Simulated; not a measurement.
# Sn2P2O6H2, PBE: a self-consistent calculation at fixed positions

Program: an electronic-structure code (development build), plane waves with its own PAW datasets. The cell is strained, with displaced atoms. It was generated, and needn't be a real material.

## Input

Lengths are in Å, energies in eV and positions fractional. Keys for the starting density, mixing and convergence are left out.

```yaml
crystal:
  lattice:
    - [4.570784, -0.020883, 4.024296]
    - [3.475608, -5.964136, 0.017724]
    - [2.38583, 0.023976, -4.059323]
  atoms:
    - { symbol: Sn, position: [0.750119, 0.255249, 0.856365] }
    - { symbol: Sn, position: [0.053527, 0.711433, 0.622008] }
    - { symbol: P, position: [0.377434, 0.257825, 0.279993] }
    - { symbol: P, position: [0.622365, 0.711262, 0.017437] }
    - { symbol: O, position: [0.597725, 0.161431, 0.155991] }
    - { symbol: O, position: [0.760651, 0.823408, 0.864969] }
    - { symbol: O, position: [0.135938, 0.451578, 0.964371] }
    - { symbol: O, position: [0.608511, 0.553867, 0.911419] }
    - { symbol: O, position: [0.424415, 0.383118, 0.479827] }
    - { symbol: O, position: [0.794253, 0.619918, 0.366003] }
    - { symbol: H, position: [0.276601, 0.122946, 0.405583] }
    - { symbol: H, position: [0.408502, 0.837943, 0.053844] }
kpoints:
  mp_grid: { grid: [4, 3, 4], shift: [0.0, 0.0, 0.0] }
magnetization:
  spin_polarized: false
scf:
  occupations: { method: fermi_dirac, width: 0.0223 }
  lower_state_search: "off"
hamiltonian:
  pseudopotentials: { kind: paw }
  xc: pbe
basis:
  ecutwfc: 420
```

## Result

- Free energy: -16995.5676 eV per cell, -1416.2973 eV per atom (its zero depends on the PAW datasets)
- Energy extrapolated to zero smearing: -16995.5676 eV per cell
- Valence electrons: 76
- k-points at the start of the run: 26
- Spin: not polarised

Electrons near each atom are the smooth valence density's integral over a sphere (radii in Å: Sn 1.40, P 1.39, O 0.95, H 0.66). The spheres may overlap, only waves up to 11 Å⁻¹ are summed, and the values aren't ionic charges.

| Atom | Electrons |
|---|---|
| Sn 1 | 12.51 |
| Sn 2 | 12.36 |
| P 3 | 8.26 |
| P 4 | 9.99 |
| O 5 | 5.96 |
| O 6 | 5.92 |
| O 7 | 5.86 |
| O 8 | 6.21 |
| O 9 | 5.97 |
| O 10 | 5.85 |
| H 11 | 0.78 |
| H 12 | 0.84 |

Long-wave Fourier components of the smooth valence density, as its integral over the cell times exp(-iG·r), in electrons:

| h k l | d, Å | Re | Im |
|---|---|---|---|
| 0 1 0 | 5.965 | -16.6 | 0.39 |
| 1 1 0 | 5.357 | -1.34 | 17.8 |
| 1 0 0 | 5.335 | -3.04 | 17.2 |
| 0 0 1 | 4.324 | 8.62 | 10.4 |
| 0 1 1 | 4.297 | -5.49 | -10.7 |
| 1 0 -1 | 4.047 | -0.90 | 3.13 |
| 1 1 -1 | 3.367 | 3.65 | -17.7 |
| 1 1 1 | 3.362 | -1.35 | 0.78 |
| 1 -1 -1 | 3.331 | -2.48 | 19.6 |
| 1 2 0 | 3.319 | 4.32 | -11.7 |
| 1 -1 0 | 3.304 | -1.30 | -10.6 |
| 0 1 -1 | 3.029 | 6.43 | -4.07 |
| 0 2 1 | 3.001 | -3.95 | -5.53 |
| 2 1 0 | 2.990 | 2.58 | 9.67 |

This state isn't known to be the ground state.
